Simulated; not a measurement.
# Be2Se2, r2SCAN: a self-consistent calculation at fixed positions

Program: an electronic-structure code (development build), plane waves with its own PAW datasets. The cell is disordered. It was generated, and needn't be a real material.

## Input

Lengths are in Å, energies in eV and positions fractional. Keys for the starting density, mixing and convergence are left out.

```yaml
crystal:
  lattice:
    - [4.182169, 0.632832, -0.72754]
    - [0.090784, 4.216726, -0.295424]
    - [0.629356, -0.692365, 3.708853]
  atoms:
    - { symbol: Be, position: [0.012996, 0.998134, 0.595303] }
    - { symbol: Be, position: [0.354394, 0.563681, 0.8008] }
    - { symbol: Se, position: [0.884902, 0.482206, 0.149556] }
    - { symbol: Se, position: [0.48306, 0.079076, 0.247093] }
kpoints:
  mp_grid: { grid: [4, 5, 5], shift: [0.0, 0.5, 0.0] }
magnetization:
  spin_polarized: false
scf:
  occupations: { method: cold, width: 0.0533 }
  lower_state_search: "off"
hamiltonian:
  pseudopotentials: { kind: paw }
  xc: r2scan
basis:
  ecutwfc: 500
```

## Result

- Free energy: -11140.8509 eV per cell, -2785.2127 eV per atom (its zero depends on the PAW datasets)
- Energy extrapolated to zero smearing: -11140.8511 eV per cell
- Valence electrons: 36
- k-points at the start of the run: 51
- Spin: not polarised

Electrons near each atom are the smooth valence density's integral over a sphere (radii in Å: Be 1.31, Se 1.40). The spheres may overlap, only waves up to 11 Å⁻¹ are summed, and the values aren't ionic charges.

| Atom | Electrons |
|---|---|
| Be 1 | 1.45 |
| Be 2 | 1.45 |
| Se 3 | 15.05 |
| Se 4 | 15.06 |

Long-wave Fourier components of the smooth valence density, as the integral over the cell of the density times exp(-iG·r), in electrons:

| h k l | d, Å | Re | Im |
|---|---|---|---|
| 1 0 0 | 4.221 | -2.76 | 6.28 |
| 0 1 0 | 4.034 | -1.38 | -7.07 |
| 0 0 1 | 3.708 | 7.04 | -20.9 |
| 1 1 0 | 3.216 | -17.1 | -3.86 |
| 0 1 -1 | 3.137 | -0.41 | 0.23 |
| 1 0 1 | 2.805 | 8.85 | 8.07 |
| 1 0 -1 | 2.767 | -0.60 | -0.05 |
| 1 -1 0 | 2.688 | -16.3 | -11.4 |
| 1 1 -1 | 2.686 | -2.00 | -19.4 |
| 0 1 1 | 2.449 | -10.9 | -1.45 |
| 1 -1 1 | 2.378 | -14.1 | 10.5 |
| 1 1 1 | 2.235 | -5.48 | 9.00 |
| 2 0 0 | 2.111 | 9.02 | 9.86 |
| 2 1 0 | 2.024 | 7.48 | -10.1 |

This state isn't known to be the ground state.
